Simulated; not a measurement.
# Ni2Sb2Mn2, r2SCAN: a self-consistent calculation at fixed positions

Program: an electronic-structure code (development build), plane waves with its own PAW datasets. The cell is a slab in vacuum. It was generated, and needn't be a real material.

## Input

Lengths are in Å, energies in eV and positions fractional. Keys for the starting density, mixing and convergence are left out.

```yaml
crystal:
  lattice:
    - [4.187446, 0.0, 0.0]
    - [2.065279, 3.800678, 0.0]
    - [0.0, 0.0, 22.89177903]
  atoms:
    - { symbol: Ni, position: [0.467907, 0.385612, 0.41550676] }
    - { symbol: Ni, position: [0.73901, 0.782801, 0.5830954] }
    - { symbol: Sb, position: [0.749323, 0.759022, 0.47142253] }
    - { symbol: Sb, position: [0.017717, 0.120844, 0.62868766] }
    - { symbol: Mn, position: [0.008403, 0.129005, 0.37131234] }
    - { symbol: Mn, position: [0.364122, 0.419276, 0.53899693] }
kpoints:
  mp_grid: { grid: [5, 5, 1], shift: [0.0, 0.5, 0.0] }
magnetization:
  spin_polarized: false
scf:
  occupations: { method: fermi_dirac }
  lower_state_search: "off"
hamiltonian:
  pseudopotentials: { kind: paw }
  xc: r2scan
efield:
  axis: 3
  dipole_correction: true
  amplitude: -0.24
basis:
  ecutwfc: 500
```

## Result

- Free energy: -32488.3624 eV per cell, -5414.7271 eV per atom (its zero depends on the PAW datasets)
- Energy extrapolated to zero smearing: -32488.1403 eV per cell
- Valence electrons: 96
- k-points at the start of the run: 13
- Spin: not polarised

Electrons near each atom are the smooth valence density's integral over a sphere (radii in Å: Ni 1.38, Sb 1.40, Mn 1.40). The spheres may overlap, only waves up to 11 Å⁻¹ are summed, and the values aren't ionic charges.

| Atom | Electrons |
|---|---|
| Ni 1 | 17.51 |
| Ni 2 | 17.65 |
| Sb 3 | 13.06 |
| Sb 4 | 12.99 |
| Mn 5 | 13.94 |
| Mn 6 | 14.11 |

Long-wave Fourier components of the smooth valence density, as its integral over the cell times exp(-iG·r), in electrons:

| h k l | d, Å | Re | Im |
|---|---|---|---|
| 0 0 1 | 22.892 | -80.5 | 0.84 |
| 0 0 2 | 11.446 | 42.4 | -1.49 |
| 0 0 3 | 7.631 | -0.97 | 2.13 |
| 0 0 4 | 5.723 | -25.8 | -3.05 |
| 0 0 5 | 4.578 | 31.2 | 4.11 |
| 0 0 6 | 3.815 | -20.9 | -4.52 |
| 0 1 0 | 3.801 | -2.28 | -6.14 |
| 0 1 1 | 3.749 | -4.34 | 6.26 |
| 0 1 -1 | 3.749 | 15.6 | -2.50 |
| 1 0 0 | 3.679 | -1.52 | 11.7 |
| 1 1 0 | 3.656 | 0.53 | 9.13 |
| 1 0 1 | 3.633 | 1.36 | -6.52 |
| 1 0 -1 | 3.633 | 10.3 | -14.8 |
| 1 1 1 | 3.610 | 4.66 | -22.0 |

This state isn't known to be the ground state.
